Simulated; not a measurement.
# Mn2, PBE: a self-consistent calculation at fixed positions

Program: an electronic-structure code (development build), plane waves with its own PAW datasets. The cell is a known structure type with other elements put in, at an estimated volume. It was generated, and needn't be a real material.

## Input

Lengths are in Å, energies in eV and positions fractional. Keys for the starting density, mixing and convergence are left out.

```yaml
crystal:
  lattice:
    - [2.75896511, 0.0580749, -0.07149169]
    - [-0.07188088, 2.68846204, -0.02514716]
    - [0.08125036, -0.05672443, 3.96096869]
  atoms:
    - { symbol: Mn, position: [0.020681463, 0.000409421, 0.002700285], spin: 3.51, spin_axis: [0.0, 0.0, 1.0] }
    - { symbol: Mn, position: [0.47626754, 0.517097253, 0.500112931], spin: 3.51, spin_axis: [0.86603, 0.0, -0.5] }
kpoints:
  mp_grid: { grid: [6, 7, 5], shift: [0.0, 0.5, 0.5] }
magnetization:
  noncollinear: true
  spin_orbit: false
scf:
  occupations: { method: fermi_dirac }
hamiltonian:
  pseudopotentials: { kind: paw }
  xc: pbe
basis:
  ecutwfc: 420
```

## Result

The moments were held by a constraint that the input above leaves out: spin_locking {"lock_directions": true}.

- Free energy: -7796.9722 eV per cell, -3898.4861 eV per atom (its zero depends on the PAW datasets)
- Energy extrapolated to zero smearing: -7796.9208 eV per cell
- Valence electrons: 30
- k-points at the start of the run: 106
- Spin: spinor wavefunctions
- Total spin moment of the cell: about (2.6, 0.0, 1.5) μB

Electrons near each atom are the smooth valence density's integral over a sphere (radii in Å: Mn 1.40). The spheres may overlap, only waves up to 11 Å⁻¹ are summed, and the values aren't ionic charges. The spin moments are the program's own, under a smooth weight round each atom that overlaps its neighbours', so an atom can show some of a neighbour's spin and they needn't add up to the total.

| Atom | Electrons | Spin moment (x, y, z), μB |
|---|---|---|
| Mn 1 | 14.36 | 0.02, 0.00, 2.78 |
| Mn 2 | 14.36 | 2.42, 0.00, -1.37 |

Long-wave Fourier components of the smooth valence density, as its integral over the cell times exp(-iG·r), in electrons:

| h k l | d, Å | Re | Im |
|---|---|---|---|
| 0 0 1 | 3.961 | 0.00 | -0.20 |
| 1 0 0 | 2.760 | 0.03 | -2.74 |
| 0 1 0 | 2.689 | 0.06 | 1.01 |
| 1 0 -1 | 2.271 | 16.7 | 0.31 |
| 1 0 1 | 2.259 | 16.5 | 0.01 |
| 0 1 -1 | 2.250 | 16.6 | -0.77 |
| 0 1 1 | 2.200 | 16.3 | -1.04 |
| 0 0 2 | 1.980 | 14.8 | -0.26 |
| 1 -1 0 | 1.931 | 14.1 | 0.91 |
| 1 1 0 | 1.921 | 14.2 | -0.65 |
| 1 -1 1 | 1.745 | 0.14 | -2.55 |
| 1 1 -1 | 1.743 | -0.04 | -1.01 |
| 1 -1 -1 | 1.727 | 0.17 | -2.31 |
| 1 1 1 | 1.714 | -0.06 | -1.19 |
